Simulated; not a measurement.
# O3LaV, a composed functional: a self-consistent calculation at fixed positions

Program: an electronic-structure code (development build), plane waves with its own PAW datasets. The cell is strained, with displaced atoms. It was generated, and needn't be a real material.

## Input

Lengths are in Å, energies in eV and positions fractional. Keys for the starting density, mixing and convergence are left out.

```yaml
crystal:
  lattice:
    - [4.03539, -0.009838, -0.006695]
    - [-0.009838, 4.028624, -0.003008]
    - [-0.006695, -0.003008, 4.058172]
  atoms:
    - { symbol: O, position: [0.509558, 0.513058, 0.052767] }
    - { symbol: O, position: [0.960681, 0.49006, 0.52463] }
    - { symbol: O, position: [0.510165, 0.006343, 0.498097] }
    - { symbol: La, position: [0.009487, 0.976698, 0.993577] }
    - { symbol: V, position: [0.49976, 0.502827, 0.509307], spin: 2.0 }
kpoints:
  mp_grid: { grid: [3, 3, 3], shift: [0, 0, 0] }
magnetization:
  spin_polarized: true
scf:
  occupations: { method: fermi_dirac }
hamiltonian:
  pseudopotentials: { kind: paw }
  xc:
    exchange: pbe
    correlation: pbe
    exx: { coeff: 0.158, omega: 0.252 }
basis:
  ecutwfc: 420
```

## Result

The hybrid ran on the mesh above. Its free energy and density were then corrected to a 5×5×5 mesh, by adding the change that a PBE run showed between the two meshes.

- Free energy: -10872.9983 eV per cell, -2174.5997 eV per atom (its zero depends on the PAW datasets)
- Valence electrons: 42
- k-points at the start of the run: 14
- Spin: collinear
- Total spin moment of the cell: about 2.0 μB

Electrons near each atom are the smooth valence density's integral over a sphere (radii in Å: O 0.95, La 1.40, V 1.40). The spheres may overlap, only waves up to 11 Å⁻¹ are summed, and the values aren't ionic charges. The spin moments are the program's own, from other spheres that don't overlap.

| Atom | Electrons | Spin moment, μB |
|---|---|---|
| O 1 | 5.72 | 0.01 |
| O 2 | 5.72 | 0.01 |
| O 3 | 5.70 | 0.02 |
| La 4 | 7.97 | 0.03 |
| V 5 | 13.04 | 1.37 |

Long-wave Fourier components of the smooth valence density, as the integral over the cell of the density times exp(-iG·r), in electrons:

| h k l | d, Å | Re | Im |
|---|---|---|---|
| 0 0 1 | 4.058 | -9.36 | -0.14 |
| 1 0 0 | 4.035 | -9.32 | 1.57 |
| 0 1 0 | 4.029 | -9.16 | 0.94 |
| 1 0 -1 | 2.866 | 7.67 | -3.16 |
| 0 1 -1 | 2.861 | 7.28 | 0.81 |
| 1 -1 0 | 2.858 | 7.25 | -1.21 |
| 0 1 1 | 2.857 | 7.42 | 1.58 |
| 1 0 1 | 2.857 | 7.57 | 0.53 |
| 1 1 0 | 2.844 | 7.29 | -1.33 |
| 1 -1 -1 | 2.338 | 6.17 | 1.30 |
| 1 -1 1 | 2.335 | 6.38 | -1.18 |
| 1 1 -1 | 2.333 | 6.16 | 1.76 |
| 1 1 1 | 2.325 | 6.15 | -0.65 |
| 0 0 2 | 2.029 | 15.7 | -3.36 |

This state isn't known to be the ground state. The atoms' spin moments are those before the correction to the finer mesh. A hybrid can settle in a wrong state on a partly filled d or f shell, so these values are doubtful.
